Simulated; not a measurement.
# SiK2F6, a composed functional: a self-consistent calculation at fixed positions

Program: an electronic-structure code (development build), plane waves with its own PAW datasets. The cell is a slab in vacuum. It was generated, and needn't be a real material.

## Input

Lengths are in Å, energies in eV and positions fractional. Keys for the starting density, mixing and convergence are left out.

```yaml
crystal:
  lattice:
    - [5.922614, 0.0, 0.0]
    - [2.84013, 4.966741, 0.0]
    - [0.0, 0.0, 16.191063]
  atoms:
    - { symbol: Si, position: [0.038085, 0.054613, 0.034291] }
    - { symbol: K, position: [0.377792, 0.371906, 0.095331] }
    - { symbol: K, position: [0.096675, 0.020053, 0.233542] }
    - { symbol: F, position: [0.318975, 0.905165, 0.088177] }
    - { symbol: F, position: [0.549458, 0.508164, 0.247771] }
    - { symbol: F, position: [0.091348, 0.511823, 0.247243] }
    - { symbol: F, position: [0.916032, 0.873209, 0.076059] }
    - { symbol: F, position: [0.913885, 0.338171, 0.092469] }
    - { symbol: F, position: [0.555915, 0.081563, 0.247578] }
kpoints:
  mp_grid: { grid: [4, 4, 1], shift: [0.5, 0.5, 0.0] }
magnetization:
  spin_polarized: false
scf:
  occupations: { method: cold, width: 0.0641 }
  lower_state_search: "off"
hamiltonian:
  pseudopotentials: { kind: paw }
  xc: { exchange: r2scan, correlation: pbe }
basis:
  ecutwfc: 500
```

## Result

- Free energy: -8582.6204 eV per cell, -953.6245 eV per atom (its zero depends on the PAW datasets)
- Energy extrapolated to zero smearing: -8582.6159 eV per cell
- Valence electrons: 64
- k-points at the start of the run: 8
- Spin: not polarised

Electrons near each atom are the smooth valence density's integral over a sphere (radii in Å: Si 1.40, K 1.40, F 0.96). The spheres may overlap, only waves up to 11 Å⁻¹ are summed, and the values aren't ionic charges.

| Atom | Electrons |
|---|---|
| Si 1 | 5.39 |
| K 2 | 7.80 |
| K 3 | 7.81 |
| F 4 | 6.81 |
| F 5 | 6.48 |
| F 6 | 6.51 |
| F 7 | 6.80 |
| F 8 | 6.79 |
| F 9 | 6.48 |

Long-wave Fourier components of the smooth valence density, as its integral over the cell times exp(-iG·r), in electrons:

| h k l | d, Å | Re | Im |
|---|---|---|---|
| 0 0 1 | 16.191 | 29.8 | -46.1 |
| 0 0 2 | 8.095 | -13.1 | -28.9 |
| 0 0 3 | 5.397 | -3.63 | -1.17 |
| 1 0 0 | 5.141 | 4.65 | -7.91 |
| 1 1 0 | 5.032 | 6.17 | 0.94 |
| 0 1 0 | 4.967 | 3.31 | -6.16 |
| 1 0 1 | 4.900 | 0.19 | -4.73 |
| 1 0 -1 | 4.900 | 11.6 | -3.57 |
| 1 1 1 | 4.806 | 6.07 | -4.49 |
| 1 1 -1 | 4.806 | 2.80 | 1.91 |
| 0 1 1 | 4.748 | -0.58 | -2.33 |
| 0 1 -1 | 4.748 | 9.48 | -2.18 |
| 1 0 2 | 4.340 | 0.85 | -2.80 |
| 1 0 -2 | 4.340 | 10.2 | 5.78 |

This state isn't known to be the ground state.
